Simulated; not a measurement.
# Si2Te4, a composed functional: a self-consistent calculation at fixed positions

Program: an electronic-structure code (development build), plane waves with its own PAW datasets. The cell is a known structure type with other elements put in, at an estimated volume, with no exact symmetry. It was generated, and needn't be a real material.

## Input

Lengths are in Å, energies in eV and positions fractional. Keys for the starting density, mixing and convergence are left out.

```yaml
crystal:
  lattice:
    - [-3.65799042, 3.61796492, 3.09969767]
    - [3.63675603, -3.62182992, 3.07931089]
    - [3.64146361, 3.60530312, -3.10423432]
  atoms:
    - { symbol: Si, position: [0.223921, 0.218853, 0.008416] }
    - { symbol: Si, position: [0.732974, 0.785338, 0.021312] }
    - { symbol: Te, position: [0.633492, 0.151102, 0.786482] }
    - { symbol: Te, position: [0.112613, 0.291471, 0.451277] }
    - { symbol: Te, position: [0.365955, 0.889358, 0.204668] }
    - { symbol: Te, position: [0.832737, 0.657814, 0.514989] }
kpoints:
  mp_grid: { grid: [4, 4, 4], shift: [0.5, 0.0, 0.5] }
magnetization:
  spin_polarized: false
scf:
  occupations: { method: fermi_dirac, width: 0.0271 }
  lower_state_search: "off"
hamiltonian:
  pseudopotentials: { kind: paw }
  xc:
    exchange: { pbe: { weight: 1.0, kappa: 0.638, mu: 0.2316 } }
    correlation: pbe
basis:
  ecutwfc: 420
```

## Result

- Free energy: -29213.0226 eV per cell, -4868.8371 eV per atom (its zero depends on the PAW datasets)
- Energy extrapolated to zero smearing: -29213.0181 eV per cell
- Valence electrons: 72
- k-points at the start of the run: 32
- Spin: not polarised

Electrons near each atom are the smooth valence density's integral over a sphere (radii in Å: Si 1.40, Te 1.40). The spheres may overlap, only waves up to 11 Å⁻¹ are summed, and the values aren't ionic charges.

| Atom | Electrons |
|---|---|
| Si 1 | 2.84 |
| Si 2 | 2.88 |
| Te 3 | 13.94 |
| Te 4 | 13.99 |
| Te 5 | 13.97 |
| Te 6 | 13.93 |

Long-wave Fourier components of the smooth valence density, as its integral over the cell times exp(-iG·r), in electrons:

| h k l | d, Å | Re | Im |
|---|---|---|---|
| 1 -1 0 | 5.139 | -9.31 | -2.47 |
| 0 0 1 | 5.115 | -13.7 | -2.94 |
| 1 0 -1 | 4.726 | 1.94 | -1.13 |
| 0 1 -1 | 4.698 | 2.04 | 2.87 |
| 0 1 0 | 4.694 | 7.71 | -3.77 |
| 1 0 0 | 4.692 | -0.82 | 2.73 |
| 1 -1 -1 | 3.639 | -15.4 | 1.48 |
| 1 -1 1 | 3.612 | -8.20 | -1.40 |
| 1 1 -1 | 3.089 | 35.1 | 0.94 |
| 2 -1 -1 | 2.887 | -28.5 | -2.57 |
| 1 0 -2 | 2.880 | 22.2 | -1.18 |
| 1 -2 0 | 2.874 | -29.2 | -0.38 |
| 2 -1 0 | 2.872 | 28.5 | 4.69 |
| 1 -2 1 | 2.868 | 27.3 | 1.91 |

This state isn't known to be the ground state.
